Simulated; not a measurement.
# ZnCeSe4Co4, PBE: a self-consistent calculation at fixed positions

Program: an electronic-structure code (development build), plane waves with its own PAW datasets. The cell is a stack of two films. It was generated, and needn't be a real material.

## Input

Lengths are in Å, energies in eV and positions fractional. Keys for the starting density, mixing and convergence are left out.

```yaml
crystal:
  lattice:
    - [5.338997, 0.015187, -0.00391]
    - [-0.010656, -3.661761, 0.005344]
    - [-0.007368, -0.014351, 9.819207]
  atoms:
    - { symbol: Zn, position: [0.995665, 0.625015, 0.130893] }
    - { symbol: Ce, position: [0.486795, 0.13719, 0.132708] }
    - { symbol: Se, position: [0.209935, 0.141708, 0.376342] }
    - { symbol: Se, position: [0.21751, 0.632283, 0.68251] }
    - { symbol: Se, position: [0.72037, 0.629114, 0.482828] }
    - { symbol: Se, position: [0.721481, 0.140662, 0.794932] }
    - { symbol: Co, position: [0.955423, 0.160846, 0.574217] }
    - { symbol: Co, position: [0.964374, 0.650997, 0.89541] }
    - { symbol: Co, position: [0.463314, 0.144282, 0.584934] }
    - { symbol: Co, position: [0.473275, 0.637282, 0.899508] }
kpoints:
  mp_grid: { grid: [4, 5, 2], shift: [0.5, 0.5, 0.0] }
magnetization:
  spin_polarized: false
scf:
  occupations: { method: fermi_dirac }
  lower_state_search: "off"
hamiltonian:
  pseudopotentials: { kind: paw }
  xc: pbe
basis:
  ecutwfc: 420
```

## Result

- Free energy: -52276.3475 eV per cell, -5227.6347 eV per atom (its zero depends on the PAW datasets)
- Energy extrapolated to zero smearing: -52276.1146 eV per cell
- Valence electrons: 156
- k-points at the start of the run: 20
- Spin: not polarised

Electrons near each atom are the smooth valence density's integral over a sphere (radii in Å: Zn 1.40, Ce 1.40, Se 1.40, Co 1.39). The spheres may overlap, only waves up to 11 Å⁻¹ are summed, and the values aren't ionic charges.

| Atom | Electrons |
|---|---|
| Zn 1 | 11.13 |
| Ce 2 | 9.31 |
| Se 3 | 15.04 |
| Se 4 | 15.14 |
| Se 5 | 15.05 |
| Se 6 | 15.16 |
| Co 7 | 16.91 |
| Co 8 | 16.56 |
| Co 9 | 16.83 |
| Co 10 | 16.54 |

Long-wave Fourier components of the smooth valence density, as its integral over the cell times exp(-iG·r), in electrons:

| h k l | d, Å | Re | Im |
|---|---|---|---|
| 0 0 1 | 9.819 | -15.7 | 35.4 |
| 1 0 0 | 5.339 | 2.91 | 1.30 |
| 0 0 2 | 4.910 | 16.2 | -0.88 |
| 1 0 -1 | 4.693 | 8.74 | 9.19 |
| 1 0 1 | 4.688 | -10.1 | 0.48 |
| 0 1 0 | 3.662 | -5.11 | 0.15 |
| 1 0 -2 | 3.616 | 5.26 | 12.7 |
| 1 0 2 | 3.611 | -8.05 | 7.55 |
| 0 1 1 | 3.434 | -25.8 | 24.7 |
| 0 1 -1 | 3.428 | -15.2 | 34.4 |
| 0 0 3 | 3.273 | -22.5 | 19.0 |
| 1 -1 0 | 3.028 | -8.43 | -9.67 |
| 1 1 0 | 3.012 | -9.09 | 8.19 |
| 0 1 2 | 2.939 | -20.9 | -5.98 |

This state isn't known to be the ground state.
